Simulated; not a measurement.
# Ho2H4, PBE: a self-consistent calculation at fixed positions

Program: an electronic-structure code (development build), plane waves with its own PAW datasets. The cell is a known structure type with other elements put in, then strained and with its atoms displaced. It was generated, and needn't be a real material.

## Input

Lengths are in Å, energies in eV and positions fractional. Keys for the starting density, mixing and convergence are left out.

```yaml
crystal:
  lattice:
    - [-1.913398, 3.097657, 3.282805]
    - [3.915318, 0.019869, 0.033639]
    - [1.94478, 3.047779, -3.21795]
  atoms:
    - { symbol: Ho, position: [0.819482, 0.609831, 0.742408] }
    - { symbol: Ho, position: [0.215867, 0.422299, 0.297573] }
    - { symbol: H, position: [0.187072, 0.147285, 0.893813] }
    - { symbol: H, position: [0.65127, 0.181696, 0.360683] }
    - { symbol: H, position: [0.773582, 0.854584, 0.095754] }
    - { symbol: H, position: [0.459106, 0.917025, 0.72537] }
kpoints:
  mp_grid: { grid: [4, 5, 4], shift: [0.5, 0.5, 0.0] }
magnetization:
  spin_polarized: false
scf:
  occupations: { method: fermi_dirac }
  lower_state_search: "off"
hamiltonian:
  pseudopotentials: { kind: paw }
  xc: pbe
basis:
  ecutwfc: 420
```

## Result

- Free energy: -22697.6191 eV per cell, -3782.9365 eV per atom (its zero depends on the PAW datasets)
- Energy extrapolated to zero smearing: -22696.9979 eV per cell
- Valence electrons: 46
- k-points at the start of the run: 40
- Spin: not polarised

Electrons near each atom are the smooth valence density's integral over a sphere (radii in Å: Ho 1.40, H 0.66). The spheres may overlap, only waves up to 11 Å⁻¹ are summed, and the values aren't ionic charges.

| Atom | Electrons |
|---|---|
| Ho 1 | 18.97 |
| Ho 2 | 18.95 |
| H 3 | 0.59 |
| H 4 | 0.58 |
| H 5 | 0.58 |
| H 6 | 0.57 |

Long-wave Fourier components of the smooth valence density, as the integral over the cell of the density times exp(-iG·r), in electrons:

| h k l | d, Å | Re | Im |
|---|---|---|---|
| 1 0 0 | 4.524 | 9.82 | -0.62 |
| 0 0 1 | 4.429 | -4.95 | 0.97 |
| 0 1 0 | 3.384 | -22.3 | 2.12 |
| 1 -1 -1 | 3.333 | -27.0 | -3.05 |
| 0 1 1 | 3.317 | -11.2 | 3.51 |
| 1 -1 0 | 3.287 | 7.44 | 0.18 |
| 1 0 -1 | 3.266 | 24.3 | 0.34 |
| 1 0 1 | 3.072 | -24.4 | 5.86 |
| 1 1 0 | 2.358 | -18.3 | 3.77 |
| 0 1 -1 | 2.321 | 15.8 | 0.37 |
| 2 -1 -1 | 2.313 | -5.94 | -0.18 |
| 1 -1 -2 | 2.297 | 2.15 | 0.65 |
| 1 1 1 | 2.297 | 15.9 | -6.18 |
| 2 0 0 | 2.262 | -17.5 | 3.37 |

This state isn't known to be the ground state. Spin polarisation was switched off, and a magnetic state may lie much lower.
